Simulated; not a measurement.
# SnY3, LDA: a self-consistent calculation at fixed positions

Program: an electronic-structure code (development build), plane waves with its own PAW datasets. The cell is a known structure type with other elements put in, then strained and with its atoms displaced. It was generated, and needn't be a real material.

## Input

Lengths are in Å, energies in eV and positions fractional. Keys for the starting density, mixing and convergence are left out.

```yaml
crystal:
  lattice:
    - [5.015268, -0.170165, -0.083527]
    - [-0.170165, 4.840617, 0.098009]
    - [-0.083527, 0.098009, 4.916564]
  atoms:
    - { symbol: Sn, position: [0.940795, 0.990151, 0.025225] }
    - { symbol: "Y", position: [0.029947, 0.552176, 0.493748] }
    - { symbol: "Y", position: [0.510304, 0.993161, 0.484516] }
    - { symbol: "Y", position: [0.514278, 0.516656, 0.034141] }
kpoints:
  mp_grid: { grid: [4, 4, 4], shift: [0.0, 0.0, 0.0] }
magnetization:
  spin_polarized: false
scf:
  occupations: { method: methfessel_paxton, width: 0.161 }
  lower_state_search: "off"
hamiltonian:
  pseudopotentials: { kind: paw }
  xc: lda
basis:
  ecutwfc: 420
```

## Result

- Free energy: -17117.2732 eV per cell, -4279.3183 eV per atom (its zero depends on the PAW datasets)
- Energy extrapolated to zero smearing: -17117.2720 eV per cell
- Valence electrons: 47
- k-points at the start of the run: 36
- Spin: not polarised

Electrons near each atom are the smooth valence density's integral over a sphere (radii in Å: Sn 1.40, Y 1.40). The spheres may overlap, only waves up to 11 Å⁻¹ are summed, and the values aren't ionic charges.

| Atom | Electrons |
|---|---|
| Sn 1 | 12.32 |
| Y 2 | 8.92 |
| Y 3 | 8.94 |
| Y 4 | 8.93 |

Long-wave Fourier components of the smooth valence density, as its integral over the cell times exp(-iG·r), in electrons:

| h k l | d, Å | Re | Im |
|---|---|---|---|
| 1 0 0 | 5.004 | 2.30 | 3.88 |
| 0 0 1 | 4.912 | 2.89 | -4.62 |
| 0 1 0 | 4.829 | 3.60 | 4.47 |
| 1 -1 0 | 3.600 | 2.84 | 2.79 |
| 1 0 -1 | 3.562 | 2.05 | 4.35 |
| 0 1 1 | 3.512 | 3.29 | -1.58 |
| 1 0 1 | 3.451 | 3.34 | 4.85 |
| 0 1 -1 | 3.379 | 2.58 | -0.51 |
| 1 1 0 | 3.363 | 3.01 | 5.63 |
| 1 -1 -1 | 2.977 | 22.5 | 4.29 |
| 1 -1 1 | 2.835 | 22.1 | 1.01 |
| 1 1 1 | 2.782 | 20.6 | -1.65 |
| 1 1 -1 | 2.768 | 19.6 | 1.26 |
| 2 0 0 | 2.502 | 17.0 | 1.81 |

This state isn't known to be the ground state.
